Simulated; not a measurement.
# Ba2Cu4O4, BLYP: a self-consistent calculation at fixed positions

Program: an electronic-structure code (development build), plane waves with its own PAW datasets. The cell is strained, with displaced atoms. It was generated, and needn't be a real material.

## Input

Lengths are in Å, energies in eV and positions fractional. Keys for the starting density, mixing and convergence are left out.

```yaml
crystal:
  lattice:
    - [-0.083117, 5.805311, 0.074558]
    - [5.859558, -0.083117, 0.080029]
    - [2.817842, 2.79553, -5.027472]
  atoms:
    - { symbol: Ba, position: [0.901358, 0.136238, 0.73718] }
    - { symbol: Ba, position: [0.095747, 0.854169, 0.282223] }
    - { symbol: Cu, position: [0.483701, 0.510493, 0.997275] }
    - { symbol: Cu, position: [0.491964, 0.993658, 0.482612] }
    - { symbol: Cu, position: [0.024027, 0.517611, 0.997777] }
    - { symbol: Cu, position: [0.517687, 0.511674, 0.506956] }
    - { symbol: O, position: [0.395853, 0.1725, 0.709266] }
    - { symbol: O, position: [0.141667, 0.373061, 0.267985] }
    - { symbol: O, position: [0.600081, 0.890947, 0.263453] }
    - { symbol: O, position: [0.872575, 0.624816, 0.773964] }
kpoints:
  mp_grid: { grid: [4, 4, 4], shift: [0.5, 0.5, 0.0] }
magnetization:
  spin_polarized: false
scf:
  occupations: { method: methfessel_paxton, width: 0.0553 }
  lower_state_search: "off"
hamiltonian:
  pseudopotentials: { kind: paw }
  xc: blyp
basis:
  ecutwfc: 420
```

## Result

- Free energy: -40754.6446 eV per cell, -4075.4645 eV per atom (its zero depends on the PAW datasets)
- Energy extrapolated to zero smearing: -40754.6446 eV per cell
- Valence electrons: 120
- k-points at the start of the run: 32
- Spin: not polarised

Electrons near each atom are the smooth valence density's integral over a sphere (radii in Å: Ba 1.40, Cu 1.40, O 0.95). The spheres may overlap, only waves up to 11 Å⁻¹ are summed, and the values aren't ionic charges.

| Atom | Electrons |
|---|---|
| Ba 1 | 7.41 |
| Ba 2 | 7.40 |
| Cu 3 | 18.74 |
| Cu 4 | 19.32 |
| Cu 5 | 18.70 |
| Cu 6 | 18.98 |
| O 7 | 5.65 |
| O 8 | 5.66 |
| O 9 | 5.76 |
| O 10 | 5.64 |

Long-wave Fourier components of the smooth valence density, as the integral over the cell of the density times exp(-iG·r), in electrons:

| h k l | d, Å | Re | Im |
|---|---|---|---|
| 0 1 0 | 5.142 | -26.7 | 3.75 |
| 0 0 1 | 5.102 | -3.40 | -0.60 |
| 1 0 0 | 5.102 | -25.0 | -3.63 |
| 0 1 1 | 5.019 | -25.9 | -2.11 |
| 1 0 1 | 4.988 | 24.8 | -1.60 |
| 1 -1 0 | 4.183 | 0.81 | 2.45 |
| 1 1 1 | 4.063 | 1.59 | 11.7 |
| 1 1 0 | 3.239 | -10.5 | 2.66 |
| 1 -1 1 | 3.236 | 10.1 | 7.88 |
| 1 -1 -1 | 3.233 | -11.1 | -0.09 |
| 1 1 2 | 3.121 | 11.1 | -6.28 |
| 0 1 -1 | 2.978 | -35.7 | 6.12 |
| 1 0 -1 | 2.969 | 34.3 | -4.32 |
| 0 2 1 | 2.928 | 24.0 | -8.43 |

This state isn't known to be the ground state.
